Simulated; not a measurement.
# Li2Y2F8, PBEsol: a self-consistent calculation at fixed positions

Program: an electronic-structure code (development build), plane waves with its own PAW datasets. The cell is strained, with displaced atoms. It was generated, and needn't be a real material.

## Input

Lengths are in Å, energies in eV and positions fractional. Keys for the starting density, mixing and convergence are left out.

```yaml
crystal:
  lattice:
    - [-0.026833, 4.920313, 0.037588]
    - [4.865942, -0.026833, -0.033518]
    - [2.455057, 2.406926, -5.174962]
  atoms:
    - { symbol: Li, position: [0.384967, 0.128329, 0.731697] }
    - { symbol: Li, position: [0.642081, 0.877225, 0.233871] }
    - { symbol: "Y", position: [0.849321, 0.593936, 0.776858] }
    - { symbol: "Y", position: [0.135528, 0.393485, 0.245472] }
    - { symbol: F, position: [0.11427, 0.714177, 0.954133] }
    - { symbol: F, position: [0.231342, 0.970106, 0.447032] }
    - { symbol: F, position: [0.483853, 0.302024, 0.920363] }
    - { symbol: F, position: [0.821693, 0.608944, 0.419198] }
    - { symbol: F, position: [0.84622, 0.248506, 0.095408] }
    - { symbol: F, position: [0.720821, 0.02673, 0.593074] }
    - { symbol: F, position: [0.56608, 0.696638, 0.059874] }
    - { symbol: F, position: [0.190164, 0.381663, 0.553982] }
kpoints:
  mp_grid: { grid: [4, 4, 4], shift: [0.0, 0.5, 0.0] }
magnetization:
  spin_polarized: false
scf:
  occupations: { method: fermi_dirac, width: 0.1073 }
  lower_state_search: "off"
hamiltonian:
  pseudopotentials: { kind: paw }
  xc: pbesol
basis:
  ecutwfc: 420
```

## Result

- Free energy: -14419.4835 eV per cell, -1201.6236 eV per atom (its zero depends on the PAW datasets)
- Energy extrapolated to zero smearing: -14419.4835 eV per cell
- Valence electrons: 84
- k-points at the start of the run: 32
- Spin: not polarised

Electrons near each atom are the smooth valence density's integral over a sphere (radii in Å: Li 1.40, Y 1.40, F 0.96). The spheres may overlap, only waves up to 11 Å⁻¹ are summed, and the values aren't ionic charges.

| Atom | Electrons |
|---|---|
| Li 1 | 4.25 |
| Li 2 | 4.36 |
| Y 3 | 9.62 |
| Y 4 | 9.70 |
| F 5 | 6.86 |
| F 6 | 6.78 |
| F 7 | 6.83 |
| F 8 | 6.79 |
| F 9 | 6.83 |
| F 10 | 6.78 |
| F 11 | 6.83 |
| F 12 | 6.81 |

Long-wave Fourier components of the smooth valence density, as the integral over the cell of the density times exp(-iG·r), in electrons:

| h k l | d, Å | Re | Im |
|---|---|---|---|
| 0 0 1 | 5.176 | 1.39 | -0.75 |
| 1 0 0 | 4.470 | 7.10 | 3.45 |
| 0 1 1 | 4.427 | -10.1 | 3.52 |
| 1 0 1 | 4.418 | -10.5 | 0.73 |
| 0 1 0 | 4.380 | -11.2 | -0.85 |
| 1 -1 0 | 3.478 | -2.53 | -1.70 |
| 1 1 1 | 3.441 | 2.25 | 1.05 |
| 1 -1 -1 | 2.915 | -15.0 | -0.62 |
| 1 1 0 | 2.867 | -13.8 | 1.48 |
| 1 1 2 | 2.864 | 10.8 | -1.13 |
| 1 -1 1 | 2.860 | 7.83 | -0.78 |
| 1 0 -1 | 2.845 | -4.64 | 7.01 |
| 0 1 2 | 2.833 | -4.82 | -2.02 |
| 1 0 2 | 2.805 | 4.71 | -2.26 |

This state isn't known to be the ground state.
